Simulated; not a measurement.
# MoN, r2SCAN with spin-orbit coupling: a self-consistent calculation at fixed positions

Program: an electronic-structure code (development build), plane waves with its own PAW datasets. The cell is a known structure type with other elements put in, at an estimated volume. It was generated, and needn't be a real material.

## Input

Lengths are in Å, energies in eV and positions fractional. Keys for the starting density, mixing and convergence are left out.

```yaml
crystal:
  lattice:
    - [0.0, 2.160597, 2.160597]
    - [2.160597, 0.0, 2.160597]
    - [2.160597, 2.160597, 0.0]
  atoms:
    - { symbol: Mo, position: [0.0, 0.0, 0.0], spin: 2, spin_axis: [0.70711, 0.70711, 0.0] }
    - { symbol: "N", position: [0.5, 0.5, 0.5] }
kpoints:
  mp_grid: { grid: [7, 7, 7], shift: [0.0, 0.0, 0.0] }
magnetization:
  noncollinear: true
  spin_orbit: true
scf:
  occupations: { method: fermi_dirac }
hamiltonian:
  pseudopotentials: { kind: paw_fr }
  xc: r2scan
basis:
  ecutwfc: 500
```

## Result

- Free energy: -5346.8682 eV per cell, -2673.4341 eV per atom (its zero depends on the PAW datasets)
- Energy extrapolated to zero smearing: -5346.8417 eV per cell
- Valence electrons: 19
- k-points at the start of the run: 64
- Spin: spinor wavefunctions, with every site's spin moment under 0.01 μB

Electrons near each atom are the smooth valence density's integral over a sphere (radii in Å: Mo 1.40, N 1.02). The spheres may overlap, only waves up to 11 Å⁻¹ are summed, and the values aren't ionic charges.

| Atom | Electrons |
|---|---|
| Mo 1 | 13.05 |
| N 2 | 5.14 |

Long-wave Fourier components of the smooth valence density, as the integral over the cell of the density times exp(-iG·r), in electrons:

| h k l | d, Å | Re | Im |
|---|---|---|---|
| 0 0 1 | 2.495 | 3.33 | 0.00 |
| 0 1 0 | 2.495 | 3.33 | 0.00 |
| 1 0 0 | 2.495 | 3.33 | 0.00 |
| 1 1 1 | 2.495 | 3.33 | 0.00 |
| 0 1 1 | 2.161 | 7.34 | 0.00 |
| 1 0 1 | 2.161 | 7.34 | 0.00 |
| 1 1 0 | 2.161 | 7.34 | 0.00 |
| 1 2 1 | 1.528 | 3.43 | 0.00 |
| 2 1 1 | 1.528 | 3.43 | 0.00 |
| 0 1 -1 | 1.528 | 3.43 | 0.00 |
| 1 0 -1 | 1.528 | 3.43 | 0.00 |
| 1 1 2 | 1.528 | 3.43 | 0.00 |
| 1 -1 0 | 1.528 | 3.43 | 0.00 |
| 0 1 2 | 1.303 | 0.68 | 0.00 |

This state isn't known to be the ground state.
